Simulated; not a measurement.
# Sb2Ag2Mg2, PBE: a self-consistent calculation at fixed positions

Program: an electronic-structure code (development build), plane waves with its own PAW datasets. The cell is disordered. It was generated, and needn't be a real material.

## Input

Lengths are in Å, energies in eV and positions fractional. Keys for the starting density, mixing and convergence are left out.

```yaml
crystal:
  lattice:
    - [5.446833, 0.14891, 0.474144]
    - [0.2908, 5.779203, 0.140957]
    - [0.733804, 0.289562, 4.923848]
  atoms:
    - { symbol: Sb, position: [0.799347, 0.071579, 0.7549] }
    - { symbol: Sb, position: [0.401158, 0.686246, 0.623499] }
    - { symbol: Ag, position: [0.665136, 0.562046, 0.066919] }
    - { symbol: Ag, position: [0.16146, 0.301153, 0.983495] }
    - { symbol: Mg, position: [0.421514, 0.169206, 0.424959] }
    - { symbol: Mg, position: [0.032918, 0.830899, 0.249322] }
kpoints:
  mp_grid: { grid: [4, 3, 4], shift: [0.0, 0.0, 0.0] }
magnetization:
  spin_polarized: false
scf:
  occupations: { method: fermi_dirac }
  lower_state_search: "off"
hamiltonian:
  pseudopotentials: { kind: paw }
  xc: pbe
basis:
  ecutwfc: 420
```

## Result

- Free energy: -31997.6088 eV per cell, -5332.9348 eV per atom (its zero depends on the PAW datasets)
- Energy extrapolated to zero smearing: -31997.5658 eV per cell
- Valence electrons: 88
- k-points at the start of the run: 26
- Spin: not polarised

Electrons near each atom are the smooth valence density's integral over a sphere (radii in Å: Sb 1.40, Ag 1.40, Mg 1.40). The spheres may overlap, only waves up to 11 Å⁻¹ are summed, and the values aren't ionic charges.

| Atom | Electrons |
|---|---|
| Sb 1 | 13.00 |
| Sb 2 | 13.06 |
| Ag 3 | 17.96 |
| Ag 4 | 17.98 |
| Mg 5 | 8.84 |
| Mg 6 | 8.75 |

Long-wave Fourier components of the smooth valence density, as the integral over the cell of the density times exp(-iG·r), in electrons:

| h k l | d, Å | Re | Im |
|---|---|---|---|
| 0 1 0 | 5.755 | -5.87 | -3.43 |
| 1 0 0 | 5.308 | -5.11 | -1.06 |
| 0 0 1 | 4.835 | 15.0 | 3.17 |
| 1 0 1 | 4.067 | 11.0 | 3.81 |
| 1 1 0 | 4.025 | 2.87 | -5.89 |
| 0 1 1 | 3.843 | -11.9 | -3.56 |
| 1 -1 0 | 3.789 | 19.3 | 7.90 |
| 0 1 -1 | 3.575 | -21.5 | -15.1 |
| 1 1 1 | 3.504 | -13.4 | -6.92 |
| 1 0 -1 | 3.227 | 14.4 | 9.66 |
| 1 -1 1 | 3.164 | -10.4 | -5.22 |
| 0 2 0 | 2.877 | -8.92 | -14.0 |
| 1 -1 -1 | 2.829 | 45.5 | 10.7 |
| 1 1 -1 | 2.800 | -9.02 | -20.4 |

This state isn't known to be the ground state.
